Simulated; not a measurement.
# As2Na6, a composed functional: a self-consistent calculation at fixed positions

Program: an electronic-structure code (development build), plane waves with its own PAW datasets. The cell is a known structure type with other elements put in, then strained and with its atoms displaced. It was generated, and needn't be a real material.

## Input

Lengths are in Å, energies in eV and positions fractional. Keys for the starting density, mixing and convergence are left out.

```yaml
crystal:
  lattice:
    - [5.394206, -0.039926, 0.00361]
    - [-2.73168, 4.655024, 0.001093]
    - [0.006402, 0.005935, 9.530409]
  atoms:
    - { symbol: As, position: [0.351889, 0.662776, 0.272126] }
    - { symbol: As, position: [0.622411, 0.32347, 0.730931] }
    - { symbol: Na, position: [0.02339, 0.976234, 0.23834] }
    - { symbol: Na, position: [0.982674, 0.017385, 0.73856] }
    - { symbol: Na, position: [0.289501, 0.699637, 0.551927] }
    - { symbol: Na, position: [0.695188, 0.308495, 0.092639] }
    - { symbol: Na, position: [0.279359, 0.621355, 0.969467] }
    - { symbol: Na, position: [0.687219, 0.338153, 0.404943] }
kpoints:
  mp_grid: { grid: [4, 4, 2], shift: [0.5, 0.5, 0.5] }
magnetization:
  spin_polarized: false
scf:
  occupations: { method: cold, width: 0.0209 }
  lower_state_search: "off"
hamiltonian:
  pseudopotentials: { kind: paw }
  xc:
    exchange: { pbe: { weight: 1.0, kappa: 1.006, mu: 0.2325 } }
    correlation: lyp
basis:
  ecutwfc: 420
```

## Result

- Free energy: -18673.8412 eV per cell, -2334.2302 eV per atom (its zero depends on the PAW datasets)
- Energy extrapolated to zero smearing: -18673.8412 eV per cell
- Valence electrons: 84
- k-points at the start of the run: 16
- Spin: not polarised

Electrons near each atom are the smooth valence density's integral over a sphere (radii in Å: As 1.40, Na 1.40). The spheres may overlap, only waves up to 11 Å⁻¹ are summed, and the values aren't ionic charges.

| Atom | Electrons |
|---|---|
| As 1 | 13.95 |
| As 2 | 13.83 |
| Na 3 | 8.26 |
| Na 4 | 8.25 |
| Na 5 | 8.27 |
| Na 6 | 8.22 |
| Na 7 | 8.23 |
| Na 8 | 8.24 |

Long-wave Fourier components of the smooth valence density, as the integral over the cell of the density times exp(-iG·r), in electrons:

| h k l | d, Å | Re | Im |
|---|---|---|---|
| 0 0 1 | 9.530 | -3.39 | -5.01 |
| 0 0 2 | 4.765 | -21.1 | -3.46 |
| 1 -1 0 | 4.692 | -14.8 | -1.58 |
| 0 1 0 | 4.635 | -11.8 | -1.29 |
| 1 0 0 | 4.632 | -10.4 | -2.34 |
| 1 -1 1 | 4.211 | 12.4 | 6.60 |
| 1 -1 -1 | 4.209 | -8.58 | -0.94 |
| 0 1 1 | 4.170 | 11.9 | 0.66 |
| 1 0 1 | 4.169 | -5.90 | 0.75 |
| 0 1 -1 | 4.166 | -13.0 | -5.08 |
| 1 0 -1 | 4.163 | 11.3 | -0.70 |
| 1 -1 2 | 3.344 | -22.0 | 6.24 |
| 1 -1 -2 | 3.342 | -13.9 | 4.36 |
| 0 1 2 | 3.325 | -15.2 | 1.08 |

This state isn't known to be the ground state.
